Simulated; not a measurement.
# SrNiZr2F11, a composed functional: a self-consistent calculation at fixed positions

Program: an electronic-structure code (development build), plane waves with its own PAW datasets. The cell is a known structure type with other elements put in, then strained and with its atoms displaced. It was generated, and needn't be a real material.

## Input

Lengths are in Å, energies in eV and positions fractional. Keys for the starting density, mixing and convergence are left out.

```yaml
crystal:
  lattice:
    - [4.691618, 3.481756, 0.000433]
    - [4.681326, -3.467876, -0.006093]
    - [3.553197, -0.001505, -7.192713]
  atoms:
    - { symbol: Sr, position: [0.014338, 0.007176, 0.998646] }
    - { symbol: Ni, position: [0.01171, 0.00366, 0.497296] }
    - { symbol: Zr, position: [0.500917, 0.50617, 0.76919] }
    - { symbol: Zr, position: [0.500818, 0.500655, 0.237917] }
    - { symbol: F, position: [0.519869, 0.502682, 0.489503] }
    - { symbol: F, position: [0.340507, 0.661958, 1.0e-06] }
    - { symbol: F, position: [0.68052, 0.338084, 0.995126] }
    - { symbol: F, position: [0.253246, 0.251402, 0.345927] }
    - { symbol: F, position: [0.750236, 0.752275, 0.652116] }
    - { symbol: F, position: [0.278534, 0.249696, 0.898239] }
    - { symbol: F, position: [0.74329, 0.720422, 0.110822] }
    - { symbol: F, position: [0.212593, 0.820793, 0.68468] }
    - { symbol: F, position: [0.191658, 0.769694, 0.31996] }
    - { symbol: F, position: [0.77309, 0.194725, 0.321443] }
    - { symbol: F, position: [0.81725, 0.220205, 0.680536] }
kpoints:
  mp_grid: { grid: [4, 4, 3], shift: [0.0, 0.5, 0.0] }
magnetization:
  spin_polarized: false
scf:
  occupations: { method: fermi_dirac, width: 0.0199 }
  lower_state_search: "off"
hamiltonian:
  pseudopotentials: { kind: paw }
  xc: { exchange: { b88: 0.29, rpw86: 0.71 }, correlation: pbe }
basis:
  ecutwfc: 420
```

## Result

- Free energy: -26836.8590 eV per cell, -1789.1239 eV per atom (its zero depends on the PAW datasets)
- Energy extrapolated to zero smearing: -26836.8444 eV per cell
- Valence electrons: 129
- k-points at the start of the run: 24
- Spin: not polarised

Electrons near each atom are the smooth valence density's integral over a sphere (radii in Å: Sr 1.40, Ni 1.38, Zr 1.40, F 0.96). The spheres may overlap, only waves up to 11 Å⁻¹ are summed, and the values aren't ionic charges.

| Atom | Electrons |
|---|---|
| Sr 1 | 8.14 |
| Ni 2 | 17.37 |
| Zr 3 | 10.02 |
| Zr 4 | 10.24 |
| F 5 | 6.74 |
| F 6 | 6.78 |
| F 7 | 6.77 |
| F 8 | 6.71 |
| F 9 | 6.69 |
| F 10 | 6.78 |
| F 11 | 6.77 |
| F 12 | 6.70 |
| F 13 | 6.71 |
| F 14 | 6.71 |
| F 15 | 6.69 |

Long-wave Fourier components of the smooth valence density, as its integral over the cell times exp(-iG·r), in electrons:

| h k l | d, Å | Re | Im |
|---|---|---|---|
| 0 0 1 | 7.191 | -8.59 | -0.74 |
| 1 0 0 | 5.364 | -1.19 | -0.38 |
| 0 1 0 | 5.346 | -1.79 | -0.52 |
| 1 0 1 | 5.032 | -16.7 | 0.38 |
| 0 1 1 | 5.027 | -16.9 | 1.90 |
| 1 1 1 | 4.630 | -10.0 | 0.12 |
| 1 1 0 | 4.200 | 55.1 | -4.49 |
| 1 0 -1 | 3.815 | -12.0 | -0.76 |
| 0 1 -1 | 3.804 | -12.3 | -1.99 |
| 1 1 2 | 3.644 | 4.45 | -0.58 |
| 0 0 2 | 3.595 | 7.68 | 2.49 |
| 1 -1 0 | 3.475 | 36.7 | -3.24 |
| 0 1 2 | 3.474 | 38.5 | -2.03 |
| 1 0 2 | 3.473 | 38.3 | -3.08 |

This state isn't known to be the ground state.
